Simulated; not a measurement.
# SHf, RPBE: a self-consistent calculation at fixed positions

Program: an electronic-structure code (development build), plane waves with its own PAW datasets. The cell is a known structure type with other elements put in, at an estimated volume, with no exact symmetry. It was generated, and needn't be a real material.

## Input

Lengths are in Å, energies in eV and positions fractional. Keys for the starting density, mixing and convergence are left out.

```yaml
crystal:
  lattice:
    - [-0.00705838, 2.64103982, 2.64206558]
    - [2.6435829, 0.00191772, 2.63308849]
    - [2.66141022, 2.64989104, -0.01591059]
  atoms:
    - { symbol: S, position: [0.999627, 0.022348, 0.003508] }
    - { symbol: Hf, position: [0.495389, 0.517554, 0.452054] }
kpoints:
  mp_grid: { grid: [6, 6, 6], shift: [0.5, 0.0, 0.0] }
magnetization:
  spin_polarized: false
scf:
  occupations: { method: fermi_dirac }
  lower_state_search: "off"
hamiltonian:
  pseudopotentials: { kind: paw }
  xc: rpbe
basis:
  ecutwfc: 420
```

## Result

- Free energy: -16641.2393 eV per cell, -8320.6196 eV per atom (its zero depends on the PAW datasets)
- Energy extrapolated to zero smearing: -16641.2184 eV per cell
- Valence electrons: 32
- k-points at the start of the run: 108
- Spin: not polarised

Electrons near each atom are the smooth valence density's integral over a sphere (radii in Å: S 1.32, Hf 1.40). The spheres may overlap, only waves up to 11 Å⁻¹ are summed, and the values aren't ionic charges.

| Atom | Electrons |
|---|---|
| S 1 | 5.64 |
| Hf 2 | 24.01 |

Long-wave Fourier components of the smooth valence density, as its integral over the cell times exp(-iG·r), in electrons:

| h k l | d, Å | Re | Im |
|---|---|---|---|
| 0 0 1 | 3.075 | -14.1 | -5.35 |
| 1 0 0 | 3.061 | -14.9 | -0.51 |
| 1 1 1 | 3.050 | -14.5 | -4.33 |
| 0 1 0 | 3.047 | -14.8 | 1.55 |
| 0 1 1 | 2.656 | 17.6 | 2.70 |
| 1 1 0 | 2.645 | 17.8 | -1.56 |
| 1 0 1 | 2.644 | 17.0 | 5.11 |
| 1 0 -1 | 1.883 | 11.5 | -3.00 |
| 1 1 2 | 1.878 | 10.3 | 5.45 |
| 0 1 -1 | 1.873 | 10.8 | -4.53 |
| 1 -1 0 | 1.870 | 11.6 | 1.63 |
| 2 1 1 | 1.868 | 11.4 | 2.64 |
| 1 2 1 | 1.866 | 11.6 | 1.03 |
| 0 1 2 | 1.607 | -7.77 | -4.20 |

This state isn't known to be the ground state.
